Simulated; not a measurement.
# Sr2, PBEsol: a self-consistent calculation at fixed positions

Program: an electronic-structure code (development build), plane waves with its own PAW datasets. The cell is a known structure type with other elements put in, at an estimated volume. It was generated, and needn't be a real material.

## Input

Lengths are in Å, energies in eV and positions fractional. Keys for the starting density, mixing and convergence are left out.

```yaml
crystal:
  lattice:
    - [1.893741, 3.280051, 0.0]
    - [-1.893741, 3.280051, 0.0]
    - [0.0, 0.0, 5.992532]
  atoms:
    - { symbol: Sr, position: [0.33333, 0.33334, 0.25] }
    - { symbol: Sr, position: [0.66666, 0.66667, 0.75] }
kpoints:
  mp_grid: { grid: [6, 6, 3], shift: [0.0, 0.0, 0.5] }
magnetization:
  spin_polarized: false
scf:
  occupations: { method: fermi_dirac, width: 0.1135 }
  lower_state_search: "off"
hamiltonian:
  pseudopotentials: { kind: paw }
  xc: pbesol
basis:
  ecutwfc: 420
```

## Result

- Free energy: -6983.9248 eV per cell, -3491.9624 eV per atom (its zero depends on the PAW datasets)
- Energy extrapolated to zero smearing: -6983.8637 eV per cell
- Valence electrons: 20
- k-points at the start of the run: 14
- Spin: not polarised

Electrons near each atom are the smooth valence density's integral over a sphere (radii in Å: Sr 1.40). The spheres may overlap, only waves up to 11 Å⁻¹ are summed, and the values aren't ionic charges.

| Atom | Electrons |
|---|---|
| Sr 1 | 8.11 |
| Sr 2 | 8.11 |

Long-wave Fourier components of the smooth valence density, as its integral over the cell times exp(-iG·r), in electrons:

| h k l | d, Å | Re | Im |
|---|---|---|---|
| 0 1 0 | 3.280 | -4.96 | 0.00 |
| 1 0 0 | 3.280 | -4.96 | 0.00 |
| 1 1 0 | 3.280 | -4.96 | 0.00 |
| 0 0 2 | 2.996 | -9.11 | 0.00 |
| 0 1 1 | 2.877 | -7.58 | 0.00 |
| 0 1 -1 | 2.877 | 7.58 | 0.00 |
| 1 0 1 | 2.877 | -7.58 | 0.00 |
| 1 0 -1 | 2.877 | 7.58 | 0.00 |
| 1 1 1 | 2.877 | 7.58 | 0.00 |
| 1 1 -1 | 2.877 | -7.58 | 0.00 |
| 0 1 2 | 2.212 | 2.95 | 0.00 |
| 0 1 -2 | 2.212 | 2.95 | 0.00 |
| 1 0 2 | 2.212 | 2.95 | 0.00 |
| 1 0 -2 | 2.212 | 2.95 | 0.00 |

This state isn't known to be the ground state.
